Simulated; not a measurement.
# Ir4S4Ce2, r2SCAN: a self-consistent calculation at fixed positions

Program: an electronic-structure code (development build), plane waves with its own PAW datasets. The cell is a known structure type with other elements put in, then strained and with its atoms displaced. It was generated, and needn't be a real material.

## Input

Lengths are in Å, energies in eV and positions fractional. Keys for the starting density, mixing and convergence are left out.

```yaml
crystal:
  lattice:
    - [-0.012334, 5.02225, 3.237079]
    - [-0.01535, -4.997562, 3.198609]
    - [5.75105, -0.010633, -3.242325]
  atoms:
    - { symbol: Ir, position: [0.74727, 0.499651, 0.993162] }
    - { symbol: Ir, position: [0.999552, 0.753863, 0.512399] }
    - { symbol: Ir, position: [0.264113, 0.509715, 0.005655] }
    - { symbol: Ir, position: [0.979759, 0.238483, 0.484734] }
    - { symbol: S, position: [0.703334, 0.802656, 0.250631] }
    - { symbol: S, position: [0.042168, 0.441733, 0.253694] }
    - { symbol: S, position: [0.301145, 0.202226, 0.748137] }
    - { symbol: S, position: [0.948576, 0.556707, 0.758421] }
    - { symbol: Ce, position: [0.375229, 0.125876, 0.263574] }
    - { symbol: Ce, position: [0.622632, 0.876563, 0.736384] }
kpoints:
  mp_grid: { grid: [4, 4, 3], shift: [0.0, 0.5, 0.5] }
magnetization:
  spin_polarized: false
scf:
  occupations: { method: gaussian, width: 0.0341 }
  lower_state_search: standard
hamiltonian:
  pseudopotentials: { kind: paw }
  xc: r2scan
basis:
  ecutwfc: 500
```

## Result

- Free energy: -64599.8291 eV per cell, -6459.9829 eV per atom (its zero depends on the PAW datasets)
- Energy extrapolated to zero smearing: -64599.8242 eV per cell
- Valence electrons: 116
- k-points at the start of the run: 24
- Spin: not polarised

Electrons near each atom are the smooth valence density's integral over a sphere (radii in Å: Ir 1.40, S 1.32, Ce 1.40). The spheres may overlap, only waves up to 11 Å⁻¹ are summed, and the values aren't ionic charges.

| Atom | Electrons |
|---|---|
| Ir 1 | 16.52 |
| Ir 2 | 16.51 |
| Ir 3 | 16.44 |
| Ir 4 | 16.56 |
| S 5 | 6.15 |
| S 6 | 5.96 |
| S 7 | 6.02 |
| S 8 | 6.01 |
| Ce 9 | 9.25 |
| Ce 10 | 9.25 |

Long-wave Fourier components of the smooth valence density, as its integral over the cell times exp(-iG·r), in electrons:

| h k l | d, Å | Re | Im |
|---|---|---|---|
| 0 0 1 | 5.737 | -1.36 | -0.16 |
| 1 -1 0 | 5.010 | 0.20 | -0.18 |
| 1 0 -1 | 4.924 | -21.4 | -1.13 |
| 1 0 0 | 4.898 | 20.2 | 2.04 |
| 0 1 -1 | 4.897 | -21.5 | 1.14 |
| 0 1 0 | 4.869 | -20.2 | 0.67 |
| 1 -1 1 | 3.775 | -0.19 | -0.07 |
| 1 -1 -1 | 3.772 | 1.65 | -0.13 |
| 1 1 -1 | 3.218 | 1.59 | -0.09 |
| 1 0 -2 | 3.138 | 23.6 | 0.42 |
| 0 1 -2 | 3.131 | -27.9 | 1.32 |
| 1 0 1 | 3.118 | -24.9 | -1.60 |
| 0 1 1 | 3.109 | -27.8 | 0.52 |
| 2 -1 -1 | 2.881 | 6.77 | -1.35 |

This state isn't known to be the ground state.
